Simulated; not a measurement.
# Ga2Na2As4K4, PBE: a self-consistent calculation at fixed positions

Program: an electronic-structure code (development build), plane waves with its own PAW datasets. The cell is strained, with displaced atoms. It was generated, and needn't be a real material.

## Input

Lengths are in Å, energies in eV and positions fractional. Keys for the starting density, mixing and convergence are left out.

```yaml
crystal:
  lattice:
    - [-0.007782, 0.100411, 6.410871]
    - [6.779838, 0.047017, -0.00797]
    - [3.445515, 7.169756, -3.096319]
  atoms:
    - { symbol: Ga, position: [0.748833, 0.489841, 0.003263] }
    - { symbol: Ga, position: [0.247959, 0.497037, 0.987387] }
    - { symbol: Na, position: [0.238509, 0.996142, 0.999942] }
    - { symbol: Na, position: [0.75769, 0.975512, 0.010531] }
    - { symbol: As, position: [0.600461, 0.596412, 0.181355] }
    - { symbol: As, position: [0.424961, 0.389963, 0.818445] }
    - { symbol: As, position: [0.927301, 0.78521, 0.82224] }
    - { symbol: As, position: [0.089021, 0.203789, 0.191515] }
    - { symbol: K, position: [0.839936, 0.419117, 0.659559] }
    - { symbol: K, position: [0.153495, 0.584825, 0.342626] }
    - { symbol: K, position: [0.694872, 0.058318, 0.356421] }
    - { symbol: K, position: [0.317311, 0.929959, 0.651789] }
kpoints:
  mp_grid: { grid: [3, 3, 3], shift: [0.0, 0.5, 0.5] }
magnetization:
  spin_polarized: false
scf:
  occupations: { method: fermi_dirac }
  lower_state_search: "off"
hamiltonian:
  pseudopotentials: { kind: paw }
  xc: pbe
basis:
  ecutwfc: 420
```

## Result

- Free energy: -36119.9738 eV per cell, -3009.9978 eV per atom (its zero depends on the PAW datasets)
- Energy extrapolated to zero smearing: -36119.9734 eV per cell
- Valence electrons: 140
- k-points at the start of the run: 14
- Spin: not polarised

Electrons near each atom are the smooth valence density's integral over a sphere (radii in Å: Ga 1.40, Na 1.40, As 1.40, K 1.40). The spheres may overlap, only waves up to 11 Å⁻¹ are summed, and the values aren't ionic charges.

| Atom | Electrons |
|---|---|
| Ga 1 | 12.26 |
| Ga 2 | 12.19 |
| Na 3 | 8.36 |
| Na 4 | 8.38 |
| As 5 | 14.19 |
| As 6 | 14.19 |
| As 7 | 14.19 |
| As 8 | 14.15 |
| K 9 | 7.85 |
| K 10 | 7.84 |
| K 11 | 7.86 |
| K 12 | 7.85 |

Long-wave Fourier components of the smooth valence density, as its integral over the cell times exp(-iG·r), in electrons:

| h k l | d, Å | Re | Im |
|---|---|---|---|
| 0 0 1 | 7.193 | 45.6 | -0.05 |
| 0 1 1 | 6.166 | -22.3 | -0.68 |
| 0 1 0 | 6.099 | -21.1 | 0.47 |
| 1 0 0 | 5.923 | 4.32 | 1.02 |
| 1 0 -1 | 5.787 | -3.33 | 1.93 |
| 1 -1 -1 | 4.663 | -0.01 | -0.53 |
| 1 1 0 | 4.651 | 2.62 | -0.23 |
| 1 1 1 | 3.965 | -19.7 | 1.73 |
| 0 1 2 | 3.942 | -2.90 | 0.38 |
| 1 -1 0 | 3.937 | 21.4 | -4.14 |
| 1 0 1 | 3.899 | 2.59 | -0.92 |
| 1 -1 -2 | 3.890 | -18.0 | 2.18 |
| 0 1 -1 | 3.889 | -5.42 | 2.30 |
| 1 1 -1 | 3.849 | 23.1 | -0.84 |

This state isn't known to be the ground state.
